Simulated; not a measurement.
# Nd2Pd2K2O6, PBE: a self-consistent calculation at fixed positions

Program: an electronic-structure code (development build), plane waves with its own PAW datasets. The cell is disordered. It was generated, and needn't be a real material.

## Input

Lengths are in Å, energies in eV and positions fractional. Keys for the starting density, mixing and convergence are left out.

```yaml
crystal:
  lattice:
    - [5.349572, 0.477465, -0.529125]
    - [-0.152761, 5.944978, 0.099561]
    - [-1.111162, 0.020121, 6.044831]
  atoms:
    - { symbol: Nd, position: [0.022878, 0.856546, 0.238669] }
    - { symbol: Nd, position: [0.151308, 0.655101, 0.754626] }
    - { symbol: Pd, position: [0.583868, 0.117867, 0.97283] }
    - { symbol: Pd, position: [0.550425, 0.381589, 0.649693] }
    - { symbol: K, position: [0.588898, 0.905931, 0.568665] }
    - { symbol: K, position: [0.589553, 0.510375, 0.216422] }
    - { symbol: O, position: [0.986585, 0.267633, 0.256506] }
    - { symbol: O, position: [0.793787, 0.553195, 0.905863] }
    - { symbol: O, position: [0.148935, 0.147014, 0.007725] }
    - { symbol: O, position: [0.392161, 0.887727, 0.096777] }
    - { symbol: O, position: [0.401865, 0.147185, 0.229511] }
    - { symbol: O, position: [0.935804, 0.32324, 0.831218] }
kpoints:
  mp_grid: { grid: [4, 3, 3], shift: [0.5, 0.5, 0.0] }
magnetization:
  spin_polarized: false
scf:
  occupations: { method: fermi_dirac }
  lower_state_search: "off"
hamiltonian:
  pseudopotentials: { kind: paw }
  xc: pbe
basis:
  ecutwfc: 420
```

## Result

- Free energy: -35067.6930 eV per cell, -2922.3077 eV per atom (its zero depends on the PAW datasets)
- Energy extrapolated to zero smearing: -35067.0612 eV per cell
- Valence electrons: 118
- k-points at the start of the run: 18
- Spin: not polarised

Electrons near each atom are the smooth valence density's integral over a sphere (radii in Å: Nd 1.40, Pd 1.40, K 1.40, O 0.95). The spheres may overlap, only waves up to 11 Å⁻¹ are summed, and the values aren't ionic charges.

| Atom | Electrons |
|---|---|
| Nd 1 | 11.66 |
| Nd 2 | 11.64 |
| Pd 3 | 17.52 |
| Pd 4 | 17.47 |
| K 5 | 8.06 |
| K 6 | 8.13 |
| O 7 | 5.42 |
| O 8 | 5.56 |
| O 9 | 5.49 |
| O 10 | 5.64 |
| O 11 | 5.57 |
| O 12 | 5.55 |

Long-wave Fourier components of the smooth valence density, as its integral over the cell times exp(-iG·r), in electrons:

| h k l | d, Å | Re | Im |
|---|---|---|---|
| 0 1 0 | 5.931 | 1.96 | -13.1 |
| 0 0 1 | 5.903 | 20.0 | 4.67 |
| 1 0 0 | 5.175 | -17.1 | 7.06 |
| 1 0 -1 | 4.571 | 8.65 | 8.04 |
| 0 1 1 | 4.277 | 15.7 | -27.1 |
| 0 1 -1 | 4.097 | 8.82 | 9.86 |
| 1 1 0 | 4.044 | 6.45 | 7.03 |
| 1 -1 0 | 3.769 | -12.5 | -21.0 |
| 1 1 -1 | 3.673 | 2.80 | -6.75 |
| 1 -1 -1 | 3.570 | -12.1 | 9.04 |
| 1 0 1 | 3.446 | -3.32 | -6.77 |
| 1 1 1 | 3.078 | -19.3 | -1.92 |
| 0 2 0 | 2.966 | -0.52 | 1.93 |
| 0 0 2 | 2.952 | -10.3 | -11.0 |

This state isn't known to be the ground state.
